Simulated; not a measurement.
# Sn2Nb2Rh2, r2SCAN: a self-consistent calculation at fixed positions

Program: an electronic-structure code (development build), plane waves with its own PAW datasets. The cell is strained, with displaced atoms. It was generated, and needn't be a real material.

## Input

Lengths are in Å, energies in eV and positions fractional. Keys for the starting density, mixing and convergence are left out.

```yaml
crystal:
  lattice:
    - [-3.265138, 0.1223, 3.168192]
    - [3.259373, -0.001947, 3.162428]
    - [-0.124247, 6.133094, 0.120353]
  atoms:
    - { symbol: Sn, position: [0.980699, 0.529308, 0.243809] }
    - { symbol: Sn, position: [0.494324, 0.003641, 0.74665] }
    - { symbol: Nb, position: [0.964199, 0.015204, 0.998016] }
    - { symbol: Nb, position: [0.483168, 0.439551, 0.494278] }
    - { symbol: Rh, position: [0.98894, 0.983892, 0.492998] }
    - { symbol: Rh, position: [0.517989, 0.478156, 0.979665] }
kpoints:
  mp_grid: { grid: [4, 4, 3], shift: [0.0, 0.5, 0.0] }
magnetization:
  spin_polarized: false
scf:
  occupations: { method: fermi_dirac }
  lower_state_search: "off"
hamiltonian:
  pseudopotentials: { kind: paw }
  xc: r2scan
basis:
  ecutwfc: 500
```

## Result

- Free energy: -34032.6581 eV per cell, -5672.1097 eV per atom (its zero depends on the PAW datasets)
- Energy extrapolated to zero smearing: -34032.5563 eV per cell
- Valence electrons: 88
- k-points at the start of the run: 24
- Spin: not polarised

Electrons near each atom are the smooth valence density's integral over a sphere (radii in Å: Sn 1.40, Nb 1.40, Rh 1.40). The spheres may overlap, only waves up to 11 Å⁻¹ are summed, and the values aren't ionic charges.

| Atom | Electrons |
|---|---|
| Sn 1 | 12.68 |
| Sn 2 | 12.74 |
| Nb 3 | 11.16 |
| Nb 4 | 11.18 |
| Rh 5 | 16.21 |
| Rh 6 | 16.21 |

Long-wave Fourier components of the smooth valence density, as the integral over the cell of the density times exp(-iG·r), in electrons:

| h k l | d, Å | Re | Im |
|---|---|---|---|
| 0 0 1 | 6.126 | 0.11 | 1.02 |
| 1 0 0 | 4.542 | -0.19 | 4.58 |
| 0 1 0 | 4.539 | 0.87 | -3.21 |
| 1 0 1 | 3.749 | -6.72 | -17.6 |
| 0 1 1 | 3.648 | -7.28 | 16.4 |
| 0 1 -1 | 3.647 | -11.6 | -17.6 |
| 1 0 -1 | 3.556 | -9.22 | 23.4 |
| 1 -1 0 | 3.260 | 19.4 | -6.10 |
| 1 1 0 | 3.163 | 18.4 | 6.86 |
| 0 0 2 | 3.063 | 18.4 | 3.38 |
| 1 -1 1 | 2.926 | -2.30 | 1.84 |
| 1 1 1 | 2.856 | 1.28 | -2.92 |
| 1 -1 -1 | 2.832 | 1.03 | 1.12 |
| 1 1 -1 | 2.768 | -0.03 | -4.17 |

This state isn't known to be the ground state.
